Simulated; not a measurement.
# CaMg2Bi2, r2SCAN: a self-consistent calculation at fixed positions

Program: an electronic-structure code (development build), plane waves with its own PAW datasets. The cell is a slab in vacuum. It was generated, and needn't be a real material.

## Input

Lengths are in Å, energies in eV and positions fractional. Keys for the starting density, mixing and convergence are left out.

```yaml
crystal:
  lattice:
    - [4.865323, 0.0, 0.0]
    - [0.152298, -7.757452, 0.0]
    - [0.0, 0.0, 14.056518]
  atoms:
    - { symbol: Ca, position: [0.579376, 0.978807, 0.245327] }
    - { symbol: Mg, position: [0.090011, 0.625497, 0.150354] }
    - { symbol: Mg, position: [0.597504, 0.358648, 0.039342] }
    - { symbol: Bi, position: [0.093831, 0.245293, 0.142611] }
    - { symbol: Bi, position: [0.60012, 0.766362, 0.042713] }
kpoints:
  mp_grid: { grid: [4, 3, 1], shift: [0.0, 0.5, 0.0] }
magnetization:
  spin_polarized: false
scf:
  occupations: { method: gaussian, width: 0.0318 }
  lower_state_search: "off"
hamiltonian:
  pseudopotentials: { kind: paw }
  xc: r2scan
basis:
  ecutwfc: 500
```

## Result

- Free energy: -30495.9733 eV per cell, -6099.1947 eV per atom (its zero depends on the PAW datasets)
- Energy extrapolated to zero smearing: -30495.9733 eV per cell
- Valence electrons: 60
- k-points at the start of the run: 7
- Spin: not polarised

Electrons near each atom are the smooth valence density's integral over a sphere (radii in Å: Ca 1.40, Mg 1.40, Bi 1.40). The spheres may overlap, only waves up to 11 Å⁻¹ are summed, and the values aren't ionic charges.

| Atom | Electrons |
|---|---|
| Ca 1 | 8.26 |
| Mg 2 | 8.74 |
| Mg 3 | 8.68 |
| Bi 4 | 12.93 |
| Bi 5 | 12.85 |

Long-wave Fourier components of the smooth valence density, as its integral over the cell times exp(-iG·r), in electrons:

| h k l | d, Å | Re | Im |
|---|---|---|---|
| 0 0 1 | 14.056 | 38.8 | -35.1 |
| 0 1 0 | 7.758 | -1.99 | 0.49 |
| 0 0 2 | 7.028 | 4.98 | -33.5 |
| 0 1 1 | 6.792 | -9.65 | -0.76 |
| 0 1 -1 | 6.792 | -4.96 | 3.91 |
| 0 1 2 | 5.208 | -12.3 | 10.9 |
| 0 1 -2 | 5.208 | -6.59 | -2.43 |
| 1 0 0 | 4.864 | -5.81 | 4.10 |
| 0 0 3 | 4.686 | -5.17 | -13.9 |
| 1 0 1 | 4.597 | -7.60 | 2.01 |
| 1 0 -1 | 4.597 | -3.44 | 7.05 |
| 1 1 0 | 4.158 | -13.1 | -4.61 |
| 1 -1 0 | 4.085 | -1.18 | 11.9 |
| 0 1 3 | 4.011 | 0.89 | 17.2 |

This state isn't known to be the ground state.
